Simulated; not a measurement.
# VF6Cs2Tl, PBE: a self-consistent calculation at fixed positions

Program: an electronic-structure code (development build), plane waves with its own PAW datasets. The cell is strained, with displaced atoms. It was generated, and needn't be a real material.

## Input

Lengths are in Å, energies in eV and positions fractional. Keys for the starting density, mixing and convergence are left out.

```yaml
crystal:
  lattice:
    - [-0.004706, 4.491874, 4.542115]
    - [4.540964, -0.015599, 4.553008]
    - [4.528928, 4.490732, -0.003564]
  atoms:
    - { symbol: V, position: [0.975832, 0.986504, 0.01814] }
    - { symbol: F, position: [0.768935, 0.209764, 0.22575] }
    - { symbol: F, position: [0.215203, 0.786931, 0.209594] }
    - { symbol: F, position: [0.248053, 0.798887, 0.749636] }
    - { symbol: F, position: [0.753195, 0.218009, 0.793398] }
    - { symbol: F, position: [0.213234, 0.204325, 0.775173] }
    - { symbol: F, position: [0.834532, 0.765798, 0.208055] }
    - { symbol: Cs, position: [0.242139, 0.259425, 0.243576] }
    - { symbol: Cs, position: [0.752243, 0.75257, 0.754504] }
    - { symbol: Tl, position: [0.528755, 0.508795, 0.455132] }
kpoints:
  mp_grid: { grid: [4, 4, 4], shift: [0.5, 0.5, 0.0] }
magnetization:
  spin_polarized: false
scf:
  occupations: { method: fermi_dirac }
  lower_state_search: "off"
hamiltonian:
  pseudopotentials: { kind: paw }
  xc: pbe
basis:
  ecutwfc: 420
```

## Result

- Free energy: -30556.2170 eV per cell, -3055.6217 eV per atom (its zero depends on the PAW datasets)
- Energy extrapolated to zero smearing: -30556.0369 eV per cell
- Valence electrons: 86
- k-points at the start of the run: 32
- Spin: not polarised

Electrons near each atom are the smooth valence density's integral over a sphere (radii in Å: V 1.40, F 0.96, Cs 1.40, Tl 1.40). The spheres may overlap, only waves up to 11 Å⁻¹ are summed, and the values aren't ionic charges.

| Atom | Electrons |
|---|---|
| V 1 | 13.37 |
| F 2 | 6.72 |
| F 3 | 6.72 |
| F 4 | 6.68 |
| F 5 | 6.70 |
| F 6 | 6.68 |
| F 7 | 6.83 |
| Cs 8 | 6.70 |
| Cs 9 | 6.70 |
| Tl 10 | 11.21 |

Long-wave Fourier components of the smooth valence density, as its integral over the cell times exp(-iG·r), in electrons:

| h k l | d, Å | Re | Im |
|---|---|---|---|
| 0 1 0 | 5.244 | 9.22 | 1.50 |
| 1 0 0 | 5.227 | 8.17 | 2.67 |
| 0 0 1 | 5.225 | 8.41 | -3.69 |
| 1 1 1 | 5.220 | 10.5 | 0.93 |
| 1 1 0 | 4.549 | 23.0 | 0.96 |
| 0 1 1 | 4.537 | 22.2 | 3.13 |
| 1 0 1 | 4.499 | 22.5 | -0.87 |
| 1 2 1 | 3.215 | 14.8 | 1.40 |
| 1 0 -1 | 3.210 | 12.5 | 3.60 |
| 0 1 -1 | 3.204 | 12.7 | -2.63 |
| 1 -1 0 | 3.201 | 12.1 | -3.62 |
| 2 1 1 | 3.194 | 14.4 | 0.06 |
| 1 1 2 | 3.189 | 12.5 | 1.50 |
| 1 2 0 | 2.744 | 2.29 | 3.79 |

This state isn't known to be the ground state.
